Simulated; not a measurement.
# Y2Na4, a composed functional: a self-consistent calculation at fixed positions

Program: an electronic-structure code (development build), plane waves with its own PAW datasets. The cell is a known structure type with other elements put in, at an estimated volume. It was generated, and needn't be a real material.

## Input

Lengths are in Å, energies in eV and positions fractional. Keys for the starting density, mixing and convergence are left out.

```yaml
crystal:
  lattice:
    - [0.0, 4.319925, 4.319925]
    - [4.319925, 0.0, 4.319925]
    - [4.319925, 4.319925, 0.0]
  atoms:
    - { symbol: "Y", position: [0.0, 0.0, 0.0] }
    - { symbol: "Y", position: [0.25, 0.25, 0.25] }
    - { symbol: Na, position: [0.625, 0.625, 0.625] }
    - { symbol: Na, position: [0.125, 0.625, 0.625] }
    - { symbol: Na, position: [0.625, 0.625, 0.125] }
    - { symbol: Na, position: [0.625, 0.125, 0.625] }
kpoints:
  mp_grid: { grid: [4, 4, 4], shift: [0.0, 0.0, 0.0] }
magnetization:
  spin_polarized: false
scf:
  occupations: { method: fermi_dirac }
  lower_state_search: "off"
hamiltonian:
  pseudopotentials: { kind: paw }
  xc:
    exchange: { pbe: { weight: 1.0, kappa: 0.857, mu: 0.2432 } }
    correlation: pbe
basis:
  ecutwfc: 420
```

## Result

- Free energy: -13683.9981 eV per cell, -2280.6664 eV per atom (its zero depends on the PAW datasets)
- Energy extrapolated to zero smearing: -13683.9106 eV per cell
- Valence electrons: 58
- k-points at the start of the run: 8
- Spin: not polarised

Electrons near each atom are the smooth valence density's integral over a sphere (radii in Å: Y 1.40, Na 1.40). The spheres may overlap, only waves up to 11 Å⁻¹ are summed, and the values aren't ionic charges.

| Atom | Electrons |
|---|---|
| Y 1 | 8.77 |
| Y 2 | 8.77 |
| Na 3 | 8.41 |
| Na 4 | 8.41 |
| Na 5 | 8.41 |
| Na 6 | 8.41 |

Long-wave Fourier components of the smooth valence density, as its integral over the cell times exp(-iG·r), in electrons:

| h k l | d, Å | Re | Im |
|---|---|---|---|
| 0 0 1 | 4.988 | -3.08 | 3.08 |
| 0 1 0 | 4.988 | -3.08 | 3.08 |
| 1 0 0 | 4.988 | -3.08 | 3.08 |
| 1 1 1 | 4.988 | -3.08 | -3.08 |
| 0 1 -1 | 3.055 | 10.4 | 0.00 |
| 1 0 -1 | 3.055 | 10.4 | 0.00 |
| 1 1 2 | 3.055 | 10.4 | 0.00 |
| 1 2 1 | 3.055 | 10.4 | 0.00 |
| 1 -1 0 | 3.055 | 10.4 | 0.00 |
| 2 1 1 | 3.055 | 10.4 | 0.00 |
| 0 1 2 | 2.605 | 13.2 | 13.2 |
| 0 2 1 | 2.605 | 13.2 | 13.2 |
| 1 0 2 | 2.605 | 13.2 | 13.2 |
| 1 1 -1 | 2.605 | 13.2 | -13.2 |

This state isn't known to be the ground state.
